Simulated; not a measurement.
# Cu4Te6Hf2, PBE: a self-consistent calculation at fixed positions

Program: an electronic-structure code (development build), plane waves with its own PAW datasets. The cell is a crystal's, with a point defect. It was generated, and needn't be a real material.

## Input

Lengths are in Å, energies in eV and positions fractional. Keys for the starting density, mixing and convergence are left out.

```yaml
crystal:
  lattice:
    - [0.001456, 3.941229, -0.00085]
    - [9.814543, -1.966989, 0.000121]
    - [0.87479, 0.001825, -6.961801]
  atoms:
    - { symbol: Cu, position: [0.993971, 0.915626, 0.177934] }
    - { symbol: Te, position: [0.012582, 0.095508, 0.846273] }
    - { symbol: Te, position: [0.451863, 0.826467, 0.380776] }
    - { symbol: Te, position: [0.589687, 0.158058, 0.610464] }
    - { symbol: Cu, position: [0.239483, 0.463347, 0.799842] }
    - { symbol: Te, position: [0.800273, 0.54457, 0.230591] }
    - { symbol: Cu, position: [0.295918, 0.543814, 0.434858] }
    - { symbol: Cu, position: [0.752361, 0.440082, 0.599828] }
    - { symbol: Te, position: [0.890186, 0.793834, 0.835229] }
    - { symbol: Te, position: [0.115092, 0.137739, 0.195486] }
    - { symbol: Hf, position: [0.313439, 0.7062, 0.062741] }
    - { symbol: Hf, position: [0.654722, 0.323406, 0.962476] }
kpoints:
  mp_grid: { grid: [5, 2, 3], shift: [0.0, 0.5, 0.0] }
magnetization:
  spin_polarized: false
scf:
  occupations: { method: fermi_dirac }
  lower_state_search: "off"
hamiltonian:
  pseudopotentials: { kind: paw }
  xc: pbe
basis:
  ecutwfc: 420
```

## Result

- Free energy: -99818.3887 eV per cell, -8318.1991 eV per atom (its zero depends on the PAW datasets)
- Energy extrapolated to zero smearing: -99818.2981 eV per cell
- Valence electrons: 224
- k-points at the start of the run: 15
- Spin: not polarised

Electrons near each atom are the smooth valence density's integral over a sphere (radii in Å: Cu 1.40, Te 1.40, Hf 1.40). The spheres may overlap, only waves up to 11 Å⁻¹ are summed, and the values aren't ionic charges.

| Atom | Electrons |
|---|---|
| Cu 1 | 19.10 |
| Te 2 | 14.46 |
| Te 3 | 14.30 |
| Te 4 | 14.30 |
| Cu 5 | 18.64 |
| Te 6 | 14.52 |
| Cu 7 | 18.87 |
| Cu 8 | 18.72 |
| Te 9 | 14.36 |
| Te 10 | 14.42 |
| Hf 11 | 24.39 |
| Hf 12 | 23.97 |

Long-wave Fourier components of the smooth valence density, as the integral over the cell of the density times exp(-iG·r), in electrons:

| h k l | d, Å | Re | Im |
|---|---|---|---|
| 0 1 0 | 9.739 | -27.8 | 4.50 |
| 0 0 1 | 6.962 | 27.9 | -3.44 |
| 0 1 1 | 6.030 | 49.1 | -12.1 |
| 0 1 -1 | 5.356 | -21.0 | 18.5 |
| 0 2 0 | 4.869 | 8.65 | 5.57 |
| 0 2 1 | 4.247 | -48.8 | 7.04 |
| 1 0 0 | 3.863 | 5.37 | -4.51 |
| 1 -1 0 | 3.862 | -3.00 | -2.66 |
| 0 2 -1 | 3.775 | -23.4 | 6.00 |
| 0 0 2 | 3.481 | -1.04 | -1.36 |
| 0 1 2 | 3.416 | -25.3 | -12.1 |
| 1 0 1 | 3.415 | 3.44 | -9.12 |
| 1 -1 -1 | 3.413 | 12.7 | -3.80 |
| 1 1 0 | 3.370 | 54.7 | 6.01 |

This state isn't known to be the ground state.
